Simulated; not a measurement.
# S4Al2Cd, PBE: a self-consistent calculation at fixed positions

Program: an electronic-structure code (development build), plane waves with its own PAW datasets. The cell is a known structure type with other elements put in, then strained and with its atoms displaced. It was generated, and needn't be a real material.

## Input

Lengths are in Å, energies in eV and positions fractional. Keys for the starting density, mixing and convergence are left out.

```yaml
crystal:
  lattice:
    - [-0.000878, 5.497269, 0.017878]
    - [5.492043, -0.000878, 0.00762]
    - [2.738502, 2.731584, -5.072911]
  atoms:
    - { symbol: S, position: [0.400204, 0.408048, 0.724188] }
    - { symbol: S, position: [0.596567, 0.147159, 0.258932] }
    - { symbol: S, position: [0.870769, 0.861612, 0.734487] }
    - { symbol: S, position: [0.124165, 0.584644, 0.274805] }
    - { symbol: Al, position: [0.758512, 0.25239, 0.493708] }
    - { symbol: Al, position: [0.51569, 0.504422, 0.99363] }
    - { symbol: Cd, position: [0.001307, 0.001706, 0.005398] }
kpoints:
  mp_grid: { grid: [4, 4, 4], shift: [0.0, 0.5, 0.5] }
magnetization:
  spin_polarized: false
scf:
  occupations: { method: fermi_dirac, width: 0.041 }
  lower_state_search: "off"
hamiltonian:
  pseudopotentials: { kind: paw }
  xc: pbe
basis:
  ecutwfc: 420
```

## Result

- Free energy: -12944.3355 eV per cell, -1849.1908 eV per atom (its zero depends on the PAW datasets)
- Energy extrapolated to zero smearing: -12944.3355 eV per cell
- Valence electrons: 50
- k-points at the start of the run: 32
- Spin: not polarised

Electrons near each atom are the smooth valence density's integral over a sphere (radii in Å: S 1.32, Al 1.40, Cd 1.40). The spheres may overlap, only waves up to 11 Å⁻¹ are summed, and the values aren't ionic charges.

| Atom | Electrons |
|---|---|
| S 1 | 5.42 |
| S 2 | 5.50 |
| S 3 | 5.47 |
| S 4 | 5.48 |
| Al 5 | 2.47 |
| Al 6 | 2.54 |
| Cd 7 | 18.81 |

Long-wave Fourier components of the smooth valence density, as its integral over the cell times exp(-iG·r), in electrons:

| h k l | d, Å | Re | Im |
|---|---|---|---|
| 0 0 1 | 5.086 | 14.9 | -0.60 |
| 1 0 0 | 4.849 | 14.4 | 1.48 |
| 0 1 0 | 4.838 | 13.2 | -1.91 |
| 0 1 1 | 4.827 | 13.7 | 0.86 |
| 1 0 1 | 4.823 | 14.1 | -1.58 |
| 1 -1 0 | 3.886 | 15.7 | -0.30 |
| 1 1 1 | 3.885 | 15.5 | -0.56 |
| 1 1 0 | 3.097 | 14.6 | 10.6 |
| 1 -1 -1 | 3.092 | 14.8 | -10.6 |
| 1 -1 1 | 3.084 | 14.4 | 10.4 |
| 1 1 2 | 3.077 | 15.0 | -12.3 |
| 1 0 -1 | 2.894 | 13.4 | 0.41 |
| 0 1 -1 | 2.889 | 14.5 | 0.33 |
| 0 1 2 | 2.881 | 13.4 | -1.25 |

This state isn't known to be the ground state.
